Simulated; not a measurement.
# Te10Hf2, a composed functional: a self-consistent calculation at fixed positions

Program: an electronic-structure code (development build), plane waves with its own PAW datasets. The cell is strained, with displaced atoms. It was generated, and needn't be a real material.

## Input

Lengths are in Å, energies in eV and positions fractional. Keys for the starting density, mixing and convergence are left out.

```yaml
crystal:
  lattice:
    - [3.958381, 0.00305, -0.002261]
    - [1.973629, -7.227125, -0.003965]
    - [0.00781, -0.005371, -13.691195]
  atoms:
    - { symbol: Te, position: [0.6919, 0.655594, 0.738517] }
    - { symbol: Te, position: [0.348235, 0.317821, 0.257127] }
    - { symbol: Te, position: [0.167265, 0.583625, 0.569646] }
    - { symbol: Te, position: [0.837116, 0.419929, 0.079867] }
    - { symbol: Te, position: [0.84103, 0.416929, 0.447538] }
    - { symbol: Te, position: [0.174443, 0.591805, 0.943311] }
    - { symbol: Hf, position: [0.36309, 0.374661, 0.746915] }
    - { symbol: Hf, position: [0.690851, 0.639642, 0.257978] }
    - { symbol: Te, position: [0.902868, 0.138324, 0.846496] }
    - { symbol: Te, position: [0.059085, 0.837159, 0.344762] }
    - { symbol: Te, position: [0.061477, 0.864877, 0.150028] }
    - { symbol: Te, position: [0.920082, 0.122127, 0.646149] }
kpoints:
  mp_grid: { grid: [5, 3, 2], shift: [0.0, 0.5, 0.5] }
magnetization:
  spin_polarized: false
scf:
  occupations: { method: gaussian, width: 0.0134 }
  lower_state_search: "off"
hamiltonian:
  pseudopotentials: { kind: paw }
  xc: { exchange: { rpw86: 0.26, slater: 0.74 }, correlation: lyp }
basis:
  ecutwfc: 420
```

## Result

- Free energy: -99296.7350 eV per cell, -8274.7279 eV per atom (its zero depends on the PAW datasets)
- Energy extrapolated to zero smearing: -99296.7350 eV per cell
- Valence electrons: 212
- k-points at the start of the run: 15
- Spin: not polarised

Electrons near each atom are the smooth valence density's integral over a sphere (radii in Å: Te 1.40, Hf 1.40). The spheres may overlap, only waves up to 11 Å⁻¹ are summed, and the values aren't ionic charges.

| Atom | Electrons |
|---|---|
| Te 1 | 14.20 |
| Te 2 | 14.08 |
| Te 3 | 14.17 |
| Te 4 | 14.04 |
| Te 5 | 14.13 |
| Te 6 | 14.04 |
| Hf 7 | 24.03 |
| Hf 8 | 24.08 |
| Te 9 | 14.14 |
| Te 10 | 14.29 |
| Te 11 | 14.14 |
| Te 12 | 14.11 |

Long-wave Fourier components of the smooth valence density, as its integral over the cell times exp(-iG·r), in electrons:

| h k l | d, Å | Re | Im |
|---|---|---|---|
| 0 0 1 | 13.691 | -4.32 | -0.81 |
| 0 1 0 | 7.229 | -58.9 | 3.31 |
| 0 0 2 | 6.846 | -55.2 | -4.90 |
| 0 1 1 | 6.394 | 36.9 | -1.12 |
| 0 1 -1 | 6.390 | -31.0 | 1.00 |
| 0 1 2 | 4.972 | 0.34 | 0.49 |
| 0 1 -2 | 4.968 | 2.52 | -1.26 |
| 0 0 3 | 4.564 | 5.34 | 1.37 |
| 0 1 3 | 3.860 | -24.1 | 13.4 |
| 0 1 -3 | 3.858 | 18.1 | 4.24 |
| 1 0 0 | 3.819 | 31.6 | 7.62 |
| 1 1 0 | 3.816 | 17.4 | 8.89 |
| 1 0 1 | 3.680 | 12.5 | -7.35 |
| 1 0 -1 | 3.678 | -12.8 | 3.72 |

This state isn't known to be the ground state.
